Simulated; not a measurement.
# Pt2F7, r2SCAN: a self-consistent calculation at fixed positions

Program: an electronic-structure code (development build), plane waves with its own PAW datasets. The cell is a crystal's, with a point defect. It was generated, and needn't be a real material.

## Input

Lengths are in Å, energies in eV and positions fractional. Keys for the starting density, mixing and convergence are left out.

```yaml
crystal:
  lattice:
    - [-0.048208, 4.417102, 2.778086]
    - [-0.044744, -4.41236, 2.770379]
    - [4.885916, -0.00416, -2.852263]
  atoms:
    - { symbol: Pt, position: [0.011197, 0.003468, 0.016001] }
    - { symbol: Pt, position: [0.711729, 0.230478, 0.47819] }
    - { symbol: F, position: [0.26724, 0.001126, 0.308798] }
    - { symbol: F, position: [0.690455, 0.961779, 0.681888] }
    - { symbol: F, position: [0.697323, 0.941039, 0.184281] }
    - { symbol: F, position: [0.776482, 0.497811, 0.333026] }
    - { symbol: F, position: [0.171151, 0.447596, 0.675838] }
    - { symbol: F, position: [0.205671, 0.426762, 0.171631] }
    - { symbol: F, position: [0.227036, 0.023156, 0.818911] }
kpoints:
  mp_grid: { grid: [4, 4, 4], shift: [0.5, 0.0, 0.0] }
magnetization:
  spin_polarized: false
scf:
  occupations: { method: fermi_dirac, width: 0.0656 }
  lower_state_search: "off"
hamiltonian:
  pseudopotentials: { kind: paw }
  xc: r2scan
total_charge: 2
basis:
  ecutwfc: 500
```

## Result

- Free energy: -30740.0677 eV per cell, -3415.5631 eV per atom (its zero depends on the PAW datasets)
- Energy extrapolated to zero smearing: -30740.0071 eV per cell
- Valence electrons: 83
- k-points at the start of the run: 32
- Spin: not polarised

Electrons near each atom are the smooth valence density's integral over a sphere (radii in Å: Pt 1.40, F 0.96). The spheres may overlap, only waves up to 11 Å⁻¹ are summed, and the values aren't ionic charges.

| Atom | Electrons |
|---|---|
| Pt 1 | 17.60 |
| Pt 2 | 17.53 |
| F 3 | 6.84 |
| F 4 | 6.66 |
| F 5 | 6.68 |
| F 6 | 6.71 |
| F 7 | 6.57 |
| F 8 | 6.66 |
| F 9 | 6.67 |

Long-wave Fourier components of the smooth valence density, as its integral over the cell times exp(-iG·r), in electrons:

| h k l | d, Å | Re | Im |
|---|---|---|---|
| 0 0 1 | 4.838 | -2.72 | -8.89 |
| 1 -1 0 | 4.415 | -0.40 | 4.30 |
| 1 0 -1 | 4.275 | 9.24 | -18.1 |
| 0 1 -1 | 4.269 | 15.9 | 8.62 |
| 1 0 0 | 4.181 | 11.6 | 5.74 |
| 0 1 0 | 4.178 | 21.1 | -15.4 |
| 1 -1 -1 | 3.262 | 30.3 | 2.72 |
| 1 -1 1 | 3.260 | 19.2 | 3.90 |
| 1 1 -1 | 2.773 | 5.44 | -1.12 |
| 1 0 -2 | 2.695 | 7.01 | 13.8 |
| 0 1 -2 | 2.693 | 2.57 | -10.2 |
| 1 0 1 | 2.625 | 16.2 | -12.1 |
| 0 1 1 | 2.624 | 10.0 | 11.5 |
| 2 -1 -1 | 2.522 | 4.96 | 11.4 |

This state isn't known to be the ground state.
